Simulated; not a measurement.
# SLu, r2SCAN: a self-consistent calculation at fixed positions

Program: an electronic-structure code (development build), plane waves with its own PAW datasets. The cell is a known structure type with other elements put in, then strained and with its atoms displaced. It was generated, and needn't be a real material.

## Input

Lengths are in Å, energies in eV and positions fractional. Keys for the starting density, mixing and convergence are left out.

```yaml
crystal:
  lattice:
    - [0.006654, 2.700683, 2.69336]
    - [2.719896, 0.002842, 2.697172]
    - [2.709942, 2.694541, 0.012795]
  atoms:
    - { symbol: S, position: [0.465856, 0.521755, 0.52746] }
    - { symbol: Lu, position: [0.991415, 0.984923, 0.034865] }
kpoints:
  mp_grid: { grid: [6, 6, 6], shift: [0.0, 0.0, 0.5] }
magnetization:
  spin_polarized: false
scf:
  occupations: { method: fermi_dirac }
  lower_state_search: "off"
hamiltonian:
  pseudopotentials: { kind: paw }
  xc: r2scan
basis:
  ecutwfc: 500
```

## Result

- Free energy: -15653.6300 eV per cell, -7826.8150 eV per atom (its zero depends on the PAW datasets)
- Energy extrapolated to zero smearing: -15653.6175 eV per cell
- Valence electrons: 31
- k-points at the start of the run: 108
- Spin: not polarised

Electrons near each atom are the smooth valence density's integral over a sphere (radii in Å: S 1.32, Lu 1.40). The spheres may overlap, only waves up to 11 Å⁻¹ are summed, and the values aren't ionic charges.

| Atom | Electrons |
|---|---|
| S 1 | 5.61 |
| Lu 2 | 23.00 |

Long-wave Fourier components of the smooth valence density, as the integral over the cell of the density times exp(-iG·r), in electrons:

| h k l | d, Å | Re | Im |
|---|---|---|---|
| 1 1 1 | 3.125 | 14.7 | -0.96 |
| 0 1 0 | 3.120 | 14.7 | 2.08 |
| 1 0 0 | 3.115 | 14.8 | 0.33 |
| 0 0 1 | 3.105 | 14.3 | -3.33 |
| 0 1 1 | 2.712 | 18.1 | -2.66 |
| 1 0 1 | 2.696 | 18.0 | -2.56 |
| 1 1 0 | 2.689 | 18.0 | 2.55 |
| 1 2 1 | 1.915 | 12.6 | 0.13 |
| 1 -1 0 | 1.913 | 12.6 | -0.25 |
| 1 1 2 | 1.911 | 12.1 | -3.58 |
| 2 1 1 | 1.907 | 12.5 | -0.12 |
| 1 0 -1 | 1.903 | 12.0 | 3.45 |
| 0 1 -1 | 1.901 | 11.9 | 3.68 |
| 0 2 1 | 1.636 | 9.74 | -0.25 |

This state isn't known to be the ground state.
